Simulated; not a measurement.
# Mo2P2O10, r2SCAN: a self-consistent calculation at fixed positions

Program: an electronic-structure code (development build), plane waves with its own PAW datasets. The cell matches entry 4000897 of the Crystallography Open Database, at 0.983 times its volume per atom.

## Input

Lengths are in Å, energies in eV and positions fractional. Keys for the starting density, mixing and convergence are left out.

```yaml
crystal:
  lattice:
    - [3.681119, 3.585893, 0.0]
    - [3.681119, -3.585893, 0.0]
    - [3.440394, 0.0, -6.377344]
  atoms:
    - { symbol: Mo, position: [0.7413, 0.2587, 0.5] }
    - { symbol: Mo, position: [0.2587, 0.7413, 0.0] }
    - { symbol: P, position: [0.84884, 0.61936, 0.7769] }
    - { symbol: P, position: [0.61936, 0.84884, 0.2769] }
    - { symbol: O, position: [0.06938, 0.41242, 0.2719] }
    - { symbol: O, position: [0.41242, 0.06938, 0.7719] }
    - { symbol: O, position: [0.91114, 0.87586, 0.5856] }
    - { symbol: O, position: [0.87586, 0.91114, 0.0856] }
    - { symbol: O, position: [0.09466, 0.54734, 0.8585] }
    - { symbol: O, position: [0.54734, 0.09466, 0.3585] }
    - { symbol: O, position: [0.7976, 0.3784, 0.72023] }
    - { symbol: O, position: [0.3784, 0.7976, 0.22023] }
    - { symbol: O, position: [0.5537, 0.5449, 0.9492] }
    - { symbol: O, position: [0.5449, 0.5537, 0.4492] }
kpoints:
  mp_grid: { grid: [4, 4, 3], shift: [0.0, 0.0, 0.5] }
magnetization:
  spin_polarized: false
scf:
  occupations: { method: gaussian, width: 0.0182 }
  lower_state_search: "off"
hamiltonian:
  pseudopotentials: { kind: paw }
  xc: r2scan
basis:
  ecutwfc: 500
```

## Result

- Free energy: -17140.4483 eV per cell, -1224.3177 eV per atom (its zero depends on the PAW datasets)
- Energy extrapolated to zero smearing: -17140.4470 eV per cell
- Valence electrons: 98
- k-points at the start of the run: 17
- Spin: not polarised

Electrons near each atom are the smooth valence density's integral over a sphere (radii in Å: Mo 1.40, P 1.39, O 0.95). The spheres may overlap, only waves up to 11 Å⁻¹ are summed, and the values aren't ionic charges.

| Atom | Electrons |
|---|---|
| Mo 1 | 13.38 |
| Mo 2 | 13.38 |
| P 3 | 10.04 |
| P 4 | 10.04 |
| O 5 | 5.71 |
| O 6 | 5.71 |
| O 7 | 5.96 |
| O 8 | 5.96 |
| O 9 | 5.91 |
| O 10 | 5.91 |
| O 11 | 6.03 |
| O 12 | 6.03 |
| O 13 | 6.02 |
| O 14 | 6.02 |

Long-wave Fourier components of the smooth valence density, as the integral over the cell of the density times exp(-iG·r), in electrons:

| h k l | d, Å | Re | Im |
|---|---|---|---|
| 0 1 0 | 4.808 | -6.10 | 9.19 |
| 1 0 0 | 4.808 | -6.10 | 9.19 |
| 0 1 1 | 4.721 | 0.84 | 16.4 |
| 1 0 1 | 4.721 | -0.84 | -16.4 |
| 1 -1 0 | 3.586 | -20.9 | 0.00 |
| 0 1 -1 | 3.318 | -7.14 | 25.2 |
| 1 0 -1 | 3.318 | 7.14 | -25.2 |
| 1 1 0 | 3.240 | 11.4 | 0.65 |
| 0 1 2 | 3.233 | 2.97 | -5.71 |
| 1 0 2 | 3.233 | 2.97 | -5.71 |
| 0 0 2 | 3.189 | 4.92 | 6.58 |
| 1 1 2 | 3.136 | 33.2 | -0.23 |
| 1 -1 1 | 3.126 | 14.2 | 4.00 |
| 1 -1 -1 | 3.126 | -14.2 | 4.00 |

This state isn't known to be the ground state.
